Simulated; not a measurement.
# PCuTe, PBE0: a self-consistent calculation at fixed positions

Program: an electronic-structure code (development build), plane waves with its own PAW datasets. The cell is a known structure type with other elements put in, at an estimated volume. It was generated, and needn't be a real material.

## Input

Lengths are in Å, energies in eV and positions fractional. Keys for the starting density, mixing and convergence are left out.

```yaml
crystal:
  lattice:
    - [2.035695, 3.525926, 0.0]
    - [-2.035695, 3.525926, 0.0]
    - [0.0, 0.0, 6.601674]
  atoms:
    - { symbol: P, position: [0.3333, 0.3334, 0.226] }
    - { symbol: Cu, position: [0.3333, 0.3334, 0.631] }
    - { symbol: Te, position: [0.0, 0.0, 0.0] }
kpoints:
  mp_grid: { grid: [3, 3, 2], shift: [0, 0, 0] }
magnetization:
  spin_polarized: false
scf:
  occupations: { method: fermi_dirac }
hamiltonian:
  pseudopotentials: { kind: paw }
  xc: pbe0
basis:
  ecutwfc: 420
```

## Result

The hybrid ran on the mesh above. Its free energy and density were then corrected to a 5×5×3 mesh, by adding the change that a PBE run showed between the two meshes.

- Free energy: -14361.2381 eV per cell, -4787.0794 eV per atom (its zero depends on the PAW datasets)
- Valence electrons: 40
- k-points at the start of the run: 8
- Spin: not polarised

Electrons near each atom are the smooth valence density's integral over a sphere (radii in Å: P 1.39, Cu 1.40, Te 1.40). The spheres may overlap, only waves up to 11 Å⁻¹ are summed, and the values aren't ionic charges.

| Atom | Electrons |
|---|---|
| P 1 | 4.07 |
| Cu 2 | 17.95 |
| Te 3 | 13.88 |

Long-wave Fourier components of the smooth valence density, as its integral over the cell times exp(-iG·r), in electrons:

| h k l | d, Å | Re | Im |
|---|---|---|---|
| 0 0 1 | 6.602 | 2.44 | 9.12 |
| 0 1 0 | 3.526 | 1.62 | -15.5 |
| 1 0 0 | 3.526 | 1.63 | -15.5 |
| 1 1 0 | 3.526 | 1.63 | 15.5 |
| 0 0 2 | 3.301 | 7.06 | -15.7 |
| 0 1 1 | 3.110 | 22.3 | 3.94 |
| 0 1 -1 | 3.110 | 6.65 | 13.1 |
| 1 0 1 | 3.110 | 22.3 | 3.95 |
| 1 0 -1 | 3.110 | 6.64 | 13.0 |
| 1 1 1 | 3.110 | 6.64 | -13.0 |
| 1 1 -1 | 3.110 | 22.3 | -3.95 |
| 0 1 2 | 2.410 | -3.16 | 8.17 |
| 0 1 -2 | 2.410 | 19.9 | -5.16 |
| 1 0 2 | 2.410 | -3.17 | 8.17 |

This state isn't known to be the ground state.
